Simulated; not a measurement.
# Pd2Br2S2, PBE: a self-consistent calculation at fixed positions

Program: an electronic-structure code (development build), plane waves with its own PAW datasets. The cell is a known structure type with other elements put in, then strained and with its atoms displaced. It was generated, and needn't be a real material.

## Input

Lengths are in Å, energies in eV and positions fractional. Keys for the starting density, mixing and convergence are left out.

```yaml
crystal:
  lattice:
    - [5.912499, -0.010151, -0.006712]
    - [-0.006958, 4.054482, 0.004889]
    - [-0.201477, 0.010312, 8.300619]
  atoms:
    - { symbol: Pd, position: [0.043445, 0.272105, 0.211011] }
    - { symbol: Pd, position: [0.936112, 0.781679, 0.773404] }
    - { symbol: Br, position: [0.726876, 0.250751, 0.003341] }
    - { symbol: Br, position: [0.276127, 0.75256, 0.998224] }
    - { symbol: S, position: [0.336797, 0.226965, 0.357053] }
    - { symbol: S, position: [0.655733, 0.744022, 0.594245] }
kpoints:
  mp_grid: { grid: [3, 5, 2], shift: [0.5, 0.0, 0.5] }
magnetization:
  spin_polarized: false
scf:
  occupations: { method: fermi_dirac }
  lower_state_search: "off"
hamiltonian:
  pseudopotentials: { kind: paw }
  xc: pbe
basis:
  ecutwfc: 420
```

## Result

- Free energy: -21312.7200 eV per cell, -3552.1200 eV per atom (its zero depends on the PAW datasets)
- Energy extrapolated to zero smearing: -21312.5581 eV per cell
- Valence electrons: 62
- k-points at the start of the run: 15
- Spin: not polarised

Electrons near each atom are the smooth valence density's integral over a sphere (radii in Å: Pd 1.40, Br 1.40, S 1.32). The spheres may overlap, only waves up to 11 Å⁻¹ are summed, and the values aren't ionic charges.

| Atom | Electrons |
|---|---|
| Pd 1 | 17.19 |
| Pd 2 | 17.02 |
| Br 3 | 5.97 |
| Br 4 | 5.92 |
| S 5 | 5.16 |
| S 6 | 5.04 |

Long-wave Fourier components of the smooth valence density, as its integral over the cell times exp(-iG·r), in electrons:

| h k l | d, Å | Re | Im |
|---|---|---|---|
| 0 0 1 | 8.300 | 11.2 | -0.93 |
| 1 0 0 | 5.911 | 22.9 | 1.82 |
| 1 0 -1 | 4.873 | 21.9 | -0.85 |
| 1 0 1 | 4.758 | -7.04 | -0.75 |
| 0 0 2 | 4.150 | -16.5 | -2.46 |
| 0 1 0 | 4.054 | 1.27 | -0.07 |
| 0 1 1 | 3.647 | -30.2 | 1.89 |
| 0 1 -1 | 3.640 | 29.7 | -5.85 |
| 1 0 -2 | 3.438 | -25.4 | 2.14 |
| 1 0 2 | 3.357 | -20.8 | -2.45 |
| 1 -1 0 | 3.349 | 7.02 | 1.76 |
| 1 1 0 | 3.338 | -6.11 | 0.09 |
| 1 -1 -1 | 3.123 | -26.8 | -3.50 |
| 1 1 -1 | 3.110 | 28.1 | -3.34 |

This state isn't known to be the ground state.
